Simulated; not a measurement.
# Cd6P4, a composed functional: a self-consistent calculation at fixed positions

Program: an electronic-structure code (development build), plane waves with its own PAW datasets. The cell is a known structure type with other elements put in, at an estimated volume. It was generated, and needn't be a real material.

## Input

Lengths are in Å, energies in eV and positions fractional. Keys for the starting density, mixing and convergence are left out.

```yaml
crystal:
  lattice:
    - [6.371919, 0.0, 0.0]
    - [0.0, 6.371919, 0.0]
    - [0.0, 0.0, 6.371919]
  atoms:
    - { symbol: Cd, position: [0.0, 0.5, 0.5] }
    - { symbol: Cd, position: [0.0, 0.5, 0.0] }
    - { symbol: Cd, position: [0.5, 0.0, 0.5] }
    - { symbol: Cd, position: [0.0, 0.0, 0.5] }
    - { symbol: Cd, position: [0.5, 0.0, 0.0] }
    - { symbol: Cd, position: [0.5, 0.5, 0.0] }
    - { symbol: P, position: [0.25, 0.25, 0.25] }
    - { symbol: P, position: [0.25, 0.75, 0.75] }
    - { symbol: P, position: [0.75, 0.75, 0.25] }
    - { symbol: P, position: [0.75, 0.25, 0.75] }
kpoints:
  mp_grid: { grid: [2, 2, 2], shift: [0, 0, 0] }
magnetization:
  spin_polarized: false
scf:
  occupations: { method: fermi_dirac }
hamiltonian:
  pseudopotentials: { kind: paw }
  xc:
    exchange: pbe
    correlation: pbe
    exx: { coeff: 0.425, omega: 0.116 }
basis:
  ecutwfc: 420
```

## Result

The hybrid ran on the mesh above. Its free energy and density were then corrected to a 3×3×3 mesh, by adding the change that a PBE run showed between the two meshes.

- Free energy: -52589.2319 eV per cell, -5258.9232 eV per atom (its zero depends on the PAW datasets)
- Valence electrons: 140
- k-points at the start of the run: 4
- Spin: not polarised

Electrons near each atom are the smooth valence density's integral over a sphere (radii in Å: Cd 1.40, P 1.39). The spheres may overlap, only waves up to 11 Å⁻¹ are summed, and the values aren't ionic charges.

| Atom | Electrons |
|---|---|
| Cd 1 | 18.59 |
| Cd 2 | 18.59 |
| Cd 3 | 18.59 |
| Cd 4 | 18.59 |
| Cd 5 | 18.59 |
| Cd 6 | 18.59 |
| P 7 | 4.43 |
| P 8 | 4.43 |
| P 9 | 4.43 |
| P 10 | 4.43 |

Long-wave Fourier components of the smooth valence density, as its integral over the cell times exp(-iG·r), in electrons:

| h k l | d, Å | Re | Im |
|---|---|---|---|
| 0 1 1 | 4.506 | -32.4 | 0.00 |
| 0 1 -1 | 4.506 | -32.4 | 0.00 |
| 1 0 1 | 4.506 | -32.4 | 0.00 |
| 1 0 -1 | 4.506 | -32.4 | 0.00 |
| 1 1 0 | 4.506 | -32.4 | 0.00 |
| 1 -1 0 | 4.506 | -32.4 | 0.00 |
| 1 1 1 | 3.679 | 0.00 | 10.6 |
| 1 1 -1 | 3.679 | 0.00 | -10.6 |
| 1 -1 1 | 3.679 | 0.00 | -10.6 |
| 1 -1 -1 | 3.679 | 0.00 | 10.6 |
| 0 0 2 | 3.186 | 75.7 | 0.00 |
| 0 2 0 | 3.186 | 75.7 | 0.00 |
| 2 0 0 | 3.186 | 75.7 | 0.00 |
| 1 1 2 | 2.601 | -24.2 | 0.00 |

This state isn't known to be the ground state.
